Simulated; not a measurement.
# Sr16S15, PBE: a self-consistent calculation at fixed positions

Program: an electronic-structure code (development build), plane waves with its own PAW datasets. The cell is a crystal's, with a point defect. It was generated, and needn't be a real material.

## Input

Lengths are in Å, energies in eV and positions fractional. Keys for the starting density, mixing and convergence are left out.

```yaml
crystal:
  lattice:
    - [-6.06384532, 6.06384532, 6.06384532]
    - [6.06384532, -6.06384532, 6.06384532]
    - [6.06384532, 6.06384532, -6.06384532]
  atoms:
    - { symbol: Sr, position: [0.991489586, 0.991489586, 0.0], spin: 0.1667 }
    - { symbol: Sr, position: [0.991489586, 0.25, 0.741489586], spin: 0.1667 }
    - { symbol: Sr, position: [0.0, 0.5, 0.5] }
    - { symbol: Sr, position: [0.0, 0.75, 0.25] }
    - { symbol: Sr, position: [0.25, 0.991489586, 0.741489586], spin: 0.1667 }
    - { symbol: Sr, position: [0.25, 0.25, 0.5] }
    - { symbol: Sr, position: [0.25, 0.508510414, 0.258510414], spin: 0.1667 }
    - { symbol: Sr, position: [0.25, 0.75, 0.0] }
    - { symbol: Sr, position: [0.5, 0.0, 0.5] }
    - { symbol: Sr, position: [0.508510414, 0.25, 0.258510414], spin: 0.1667 }
    - { symbol: Sr, position: [0.508510414, 0.508510414, 0.0], spin: 0.1667 }
    - { symbol: Sr, position: [0.5, 0.75, 0.75] }
    - { symbol: Sr, position: [0.75, 0.0, 0.25] }
    - { symbol: Sr, position: [0.75, 0.25, 0.0] }
    - { symbol: Sr, position: [0.75, 0.5, 0.75] }
    - { symbol: Sr, position: [0.75, 0.75, 0.5] }
    - { symbol: S, position: [0.5, 0.5, 0.5] }
    - { symbol: S, position: [0.5, 0.75, 0.25] }
    - { symbol: S, position: [0.5, 0.0, 0.0] }
    - { symbol: S, position: [0.5, 0.25, 0.75] }
    - { symbol: S, position: [0.75, 0.5, 0.25] }
    - { symbol: S, position: [0.75, 0.75, 0.0] }
    - { symbol: S, position: [0.75, 0.0, 0.75] }
    - { symbol: S, position: [0.75, 0.25, 0.5] }
    - { symbol: S, position: [0.0, 0.5, 0.0] }
    - { symbol: S, position: [0.0, 0.75, 0.75] }
    - { symbol: S, position: [0.0, 0.0, 0.5] }
    - { symbol: S, position: [0.0, 0.25, 0.25] }
    - { symbol: S, position: [0.25, 0.5, 0.75] }
    - { symbol: S, position: [0.25, 0.75, 0.5] }
    - { symbol: S, position: [0.25, 0.0, 0.25] }
kpoints:
  mp_grid: { grid: [2, 2, 2], shift: [0.5, 0.5, 0.5] }
magnetization:
  spin_polarized: true
scf:
  occupations: { method: fermi_dirac, width: 0.0317 }
hamiltonian:
  pseudopotentials: { kind: paw }
  xc: pbe
basis:
  ecutwfc: 420
total_charge: 1
```

## Result

- Free energy: -70310.7554 eV per cell, -2268.0889 eV per atom (its zero depends on the PAW datasets)
- Energy extrapolated to zero smearing: -70310.7554 eV per cell
- Valence electrons: 249
- k-points at the start of the run: 2
- Spin: collinear

Electrons near each atom are the smooth valence density's integral over a sphere (radii in Å: Sr 1.40, S 1.32). The spheres may overlap, only waves up to 11 Å⁻¹ are summed, and the values aren't ionic charges. The spin moments are the program's own, from other spheres that don't overlap.

| Atom | Electrons | Spin moment, μB |
|---|---|---|
| Sr 1 | 8.01 | 0.02 |
| Sr 2 | 8.01 | 0.02 |
| Sr 3 | 8.02 | 0.00 |
| Sr 4 | 8.02 | 0.00 |
| Sr 5 | 8.01 | 0.02 |
| Sr 6 | 8.02 | 0.00 |
| Sr 7 | 8.01 | 0.02 |
| Sr 8 | 8.02 | 0.00 |
| Sr 9 | 8.02 | 0.00 |
| Sr 10 | 8.01 | 0.02 |
| Sr 11 | 8.01 | 0.02 |
| Sr 12 | 8.02 | 0.00 |
| Sr 13 | 8.02 | 0.00 |
| Sr 14 | 8.02 | 0.00 |
| Sr 15 | 8.02 | 0.00 |
| Sr 16 | 8.02 | 0.00 |
| S 17 | 5.34 | 0.01 |
| S 18 | 5.34 | 0.01 |
| S 19 | 5.34 | 0.01 |
| S 20 | 5.34 | 0.01 |
| S 21 | 5.34 | 0.01 |
| S 22 | 5.37 | 0.00 |
| S 23 | 5.34 | 0.01 |
| S 24 | 5.37 | 0.00 |
| S 25 | 5.34 | 0.01 |
| S 26 | 5.34 | 0.01 |
| S 27 | 5.34 | 0.01 |
| S 28 | 5.34 | 0.01 |
| S 29 | 5.34 | 0.01 |
| S 30 | 5.37 | 0.00 |
| S 31 | 5.34 | 0.01 |

Long-wave Fourier components of the smooth valence density, as its integral over the cell times exp(-iG·r), in electrons:

| h k l | d, Å | Re | Im |
|---|---|---|---|
| 1 0 0 | 8.576 | 0.00 | 7.48 |
| 0 0 1 | 8.576 | -7.48 | 0.00 |
| 0 1 0 | 8.576 | 0.00 | 7.48 |
| 0 1 -1 | 8.576 | 0.00 | 7.48 |
| 1 0 -1 | 8.576 | 0.00 | 7.48 |
| 1 -1 0 | 8.576 | -7.48 | 0.00 |
| 1 1 -1 | 6.064 | 5.15 | 0.00 |
| 1 -1 1 | 6.064 | -5.15 | 0.00 |
| 1 -1 -1 | 6.064 | -5.15 | 0.00 |
| 0 1 -2 | 4.951 | 0.00 | 6.08 |
| 0 2 -1 | 4.951 | 6.08 | 0.00 |
| 1 0 1 | 4.951 | 0.00 | 6.08 |
| 1 1 0 | 4.951 | 6.08 | 0.00 |
| 2 0 -1 | 4.951 | 6.08 | 0.00 |

This state isn't known to be the ground state.
